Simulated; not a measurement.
# La2GeMgO6, PBE: a self-consistent calculation at fixed positions

Program: an electronic-structure code (development build), plane waves with its own PAW datasets. The cell is a slab in vacuum. It was generated, and needn't be a real material.

## Input

Lengths are in Å, energies in eV and positions fractional. Keys for the starting density, mixing and convergence are left out.

```yaml
crystal:
  lattice:
    - [5.398437, 0.0, 0.0]
    - [2.66305, -4.673047, 0.0]
    - [0.0, 0.0, 13.960522]
  atoms:
    - { symbol: La, position: [0.86257, 0.868929, 0.109281] }
    - { symbol: Ge, position: [0.526877, 0.530968, 0.032235] }
    - { symbol: Mg, position: [0.211804, 0.195799, 0.188529] }
    - { symbol: O, position: [0.395374, 0.815503, 0.124788] }
    - { symbol: O, position: [0.970498, 0.071695, 0.2608] }
    - { symbol: O, position: [0.884828, 0.34743, 0.088317] }
    - { symbol: O, position: [0.425045, 0.325713, 0.101832] }
    - { symbol: O, position: [0.499684, 0.033081, 0.290058] }
    - { symbol: O, position: [0.019834, 0.570763, 0.254178] }
    - { symbol: La, position: [0.544621, 0.519304, 0.265229] }
kpoints:
  mp_grid: { grid: [4, 4, 1], shift: [0.0, 0.5, 0.0] }
magnetization:
  spin_polarized: false
scf:
  occupations: { method: fermi_dirac }
  lower_state_search: "off"
hamiltonian:
  pseudopotentials: { kind: paw }
  xc: pbe
basis:
  ecutwfc: 420
```

## Result

- Free energy: -22128.9496 eV per cell, -2212.8950 eV per atom (its zero depends on the PAW datasets)
- Energy extrapolated to zero smearing: -22128.8299 eV per cell
- Valence electrons: 82
- k-points at the start of the run: 8
- Spin: not polarised

Electrons near each atom are the smooth valence density's integral over a sphere (radii in Å: La 1.40, Ge 1.40, Mg 1.40, O 0.95). The spheres may overlap, only waves up to 11 Å⁻¹ are summed, and the values aren't ionic charges.

| Atom | Electrons |
|---|---|
| La 1 | 8.17 |
| Ge 2 | 14.10 |
| Mg 3 | 10.24 |
| O 4 | 5.76 |
| O 5 | 5.52 |
| O 6 | 5.68 |
| O 7 | 5.80 |
| O 8 | 5.45 |
| O 9 | 5.53 |
| La 10 | 8.14 |

Long-wave Fourier components of the smooth valence density, as its integral over the cell times exp(-iG·r), in electrons:

| h k l | d, Å | Re | Im |
|---|---|---|---|
| 0 0 1 | 13.960 | 36.0 | -57.2 |
| 0 0 2 | 6.980 | -14.1 | -30.9 |
| 1 0 0 | 4.690 | -11.3 | -1.05 |
| 0 1 0 | 4.673 | -8.79 | -5.37 |
| 1 1 0 | 4.659 | 6.50 | -7.31 |
| 0 0 3 | 4.654 | -0.38 | -2.35 |
| 1 0 1 | 4.446 | -12.8 | 3.32 |
| 1 0 -1 | 4.446 | -5.52 | -1.07 |
| 0 1 1 | 4.431 | -16.4 | -1.21 |
| 0 1 -1 | 4.431 | -4.95 | -0.62 |
| 1 1 1 | 4.419 | 5.28 | -2.76 |
| 1 1 -1 | 4.419 | 13.4 | -6.88 |
| 1 0 2 | 3.893 | -13.3 | 8.56 |
| 1 0 -2 | 3.893 | -7.26 | 5.16 |

This state isn't known to be the ground state.
